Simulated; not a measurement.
# I4Te4, a composed functional: a self-consistent calculation at fixed positions

Program: an electronic-structure code (development build), plane waves with its own PAW datasets. The cell matches entry 1527659 of the Crystallography Open Database, at 1.034 times its volume per atom.

## Input

Lengths are in Å, energies in eV and positions fractional. Keys for the starting density, mixing and convergence are left out.

```yaml
crystal:
  lattice:
    - [0.0, 4.228595, 0.0]
    - [7.777197, -2.114297, 0.0]
    - [-0.292554, 2.114297, -9.54895]
  atoms:
    - { symbol: I, position: [0.65374, 0.12497, 0.81749] }
    - { symbol: I, position: [0.34626, 0.87503, 0.18251] }
    - { symbol: Te, position: [0.92917, 0.69017, 0.83183] }
    - { symbol: Te, position: [0.07083, 0.30983, 0.16817] }
    - { symbol: I, position: [0.11073, 0.77307, 0.55161] }
    - { symbol: I, position: [0.88927, 0.22693, 0.44839] }
    - { symbol: Te, position: [0.30659, 0.42726, 0.81408] }
    - { symbol: Te, position: [0.69341, 0.57274, 0.18592] }
kpoints:
  mp_grid: { grid: [5, 3, 2], shift: [0.5, 0.0, 0.5] }
magnetization:
  spin_polarized: false
scf:
  occupations: { method: gaussian, width: 0.0417 }
  lower_state_search: "off"
hamiltonian:
  pseudopotentials: { kind: paw }
  xc: { exchange: { pbe: 0.82, slater: 0.18 }, correlation: lyp }
basis:
  ecutwfc: 420
```

## Result

- Free energy: -57629.3208 eV per cell, -7203.6651 eV per atom (its zero depends on the PAW datasets)
- Energy extrapolated to zero smearing: -57629.3208 eV per cell
- Valence electrons: 132
- k-points at the start of the run: 15
- Spin: not polarised

Electrons near each atom are the smooth valence density's integral over a sphere (radii in Å: I 1.40, Te 1.40). The spheres may overlap, only waves up to 11 Å⁻¹ are summed, and the values aren't ionic charges.

| Atom | Electrons |
|---|---|
| I 1 | 15.03 |
| I 2 | 15.03 |
| Te 3 | 13.97 |
| Te 4 | 13.97 |
| I 5 | 15.03 |
| I 6 | 15.03 |
| Te 7 | 13.94 |
| Te 8 | 13.94 |

Long-wave Fourier components of the smooth valence density, as its integral over the cell times exp(-iG·r), in electrons:

| h k l | d, Å | Re | Im |
|---|---|---|---|
| 0 0 1 | 9.549 | 9.18 | 0.00 |
| 0 1 0 | 7.774 | -10.1 | 0.00 |
| 0 1 -1 | 6.121 | -8.70 | 0.00 |
| 0 1 1 | 5.940 | -11.2 | 0.00 |
| 0 0 2 | 4.774 | -26.3 | 0.00 |
| 0 1 -2 | 4.125 | -7.47 | 0.00 |
| 0 1 2 | 4.014 | 26.9 | 0.00 |
| 1 -1 1 | 3.997 | 17.4 | 0.00 |
| 1 0 0 | 3.997 | 17.4 | 0.00 |
| 1 0 1 | 3.984 | -19.0 | 0.00 |
| 1 -1 0 | 3.984 | -19.0 | 0.00 |
| 0 2 0 | 3.887 | -25.7 | 0.00 |
| 0 2 -1 | 3.639 | 2.32 | 0.00 |
| 0 2 1 | 3.562 | 34.3 | 0.00 |

This state isn't known to be the ground state.
